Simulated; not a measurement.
# NiGe7O16, r2SCAN: a self-consistent calculation at fixed positions

Program: an electronic-structure code (development build), plane waves with its own PAW datasets. The cell is a crystal's, with a point defect. It was generated, and needn't be a real material.

## Input

Lengths are in Å, energies in eV and positions fractional. Keys for the starting density, mixing and convergence are left out.

```yaml
crystal:
  lattice:
    - [4.42333808, 4.42333808, 0.0]
    - [-4.42333808, 4.42333808, 0.0]
    - [0.0, 0.0, 5.83880627]
  atoms:
    - { symbol: Ni, position: [0.0, 0.0, 0.0], spin: 2.0 }
    - { symbol: Ge, position: [0.0, 0.0, 0.5] }
    - { symbol: Ge, position: [0.5, 0.5, 0.0] }
    - { symbol: Ge, position: [0.5, 0.5, 0.5] }
    - { symbol: Ge, position: [0.5, 0.0, 0.25] }
    - { symbol: Ge, position: [0.5, 0.0, 0.75] }
    - { symbol: Ge, position: [0.0, 0.5, 0.25] }
    - { symbol: Ge, position: [0.0, 0.5, 0.75] }
    - { symbol: O, position: [0.304, 0.0, 0.0] }
    - { symbol: O, position: [0.304, 0.0, 0.5] }
    - { symbol: O, position: [0.804, 0.5, 0.0] }
    - { symbol: O, position: [0.804, 0.5, 0.5] }
    - { symbol: O, position: [0.696, 0.0, 0.0] }
    - { symbol: O, position: [0.696, 0.0, 0.5] }
    - { symbol: O, position: [0.196, 0.5, 0.0] }
    - { symbol: O, position: [0.196, 0.5, 0.5] }
    - { symbol: O, position: [0.5, 0.696, 0.25] }
    - { symbol: O, position: [0.5, 0.696, 0.75] }
    - { symbol: O, position: [0.0, 0.196, 0.25] }
    - { symbol: O, position: [0.0, 0.196, 0.75] }
    - { symbol: O, position: [0.5, 0.304, 0.25] }
    - { symbol: O, position: [0.5, 0.304, 0.75] }
    - { symbol: O, position: [0.0, 0.804, 0.25] }
    - { symbol: O, position: [0.0, 0.804, 0.75] }
kpoints:
  mp_grid: { grid: [3, 3, 3], shift: [0.0, 0.0, 0.5] }
magnetization:
  spin_polarized: true
scf:
  occupations: { method: fermi_dirac, width: 0.0889 }
hamiltonian:
  pseudopotentials: { kind: paw }
  xc: r2scan
basis:
  ecutwfc: 500
total_charge: -2
```

## Result

- Free energy: -45039.8755 eV per cell, -1876.6615 eV per atom (its zero depends on the PAW datasets)
- Energy extrapolated to zero smearing: -45039.8666 eV per cell
- Valence electrons: 214
- k-points at the start of the run: 8
- Spin: collinear

Electrons near each atom are the smooth valence density's integral over a sphere (radii in Å: Ni 1.38, Ge 1.40, O 0.95). The spheres may overlap, only waves up to 11 Å⁻¹ are summed, and the values aren't ionic charges. The spin moments are the program's own, from other spheres that don't overlap.

| Atom | Electrons | Spin moment, μB |
|---|---|---|
| Ni 1 | 18.83 | 1.56 |
| Ge 2 | 14.35 | 0.00 |
| Ge 3 | 14.34 | 0.00 |
| Ge 4 | 14.36 | 0.00 |
| Ge 5 | 14.37 | 0.00 |
| Ge 6 | 14.37 | 0.00 |
| Ge 7 | 14.36 | 0.01 |
| Ge 8 | 14.36 | 0.01 |
| O 9 | 5.84 | 0.05 |
| O 10 | 5.87 | 0.00 |
| O 11 | 5.87 | 0.00 |
| O 12 | 5.88 | 0.01 |
| O 13 | 5.84 | 0.05 |
| O 14 | 5.87 | 0.00 |
| O 15 | 5.87 | 0.00 |
| O 16 | 5.88 | 0.01 |
| O 17 | 5.87 | 0.00 |
| O 18 | 5.87 | 0.00 |
| O 19 | 5.85 | 0.05 |
| O 20 | 5.85 | 0.05 |
| O 21 | 5.87 | 0.00 |
| O 22 | 5.87 | 0.00 |
| O 23 | 5.85 | 0.05 |
| O 24 | 5.85 | 0.05 |

Long-wave Fourier components of the smooth valence density, as its integral over the cell times exp(-iG·r), in electrons:

| h k l | d, Å | Re | Im |
|---|---|---|---|
| 0 1 0 | 6.255 | 4.42 | 0.00 |
| 1 0 0 | 6.255 | 4.47 | 0.00 |
| 0 0 1 | 5.839 | 4.33 | 0.00 |
| 1 1 0 | 4.423 | 4.24 | 0.00 |
| 1 -1 0 | 4.423 | 4.24 | 0.00 |
| 0 1 1 | 4.268 | 4.40 | 0.00 |
| 0 1 -1 | 4.268 | 4.40 | 0.00 |
| 1 0 1 | 4.268 | 4.18 | 0.00 |
| 1 0 -1 | 4.268 | 4.18 | 0.00 |
| 1 1 1 | 3.526 | 4.13 | 0.00 |
| 1 1 -1 | 3.526 | 4.13 | 0.00 |
| 1 -1 1 | 3.526 | 4.13 | 0.00 |
| 1 -1 -1 | 3.526 | 4.13 | 0.00 |
| 0 2 0 | 3.128 | 89.0 | 0.00 |

This state isn't known to be the ground state.
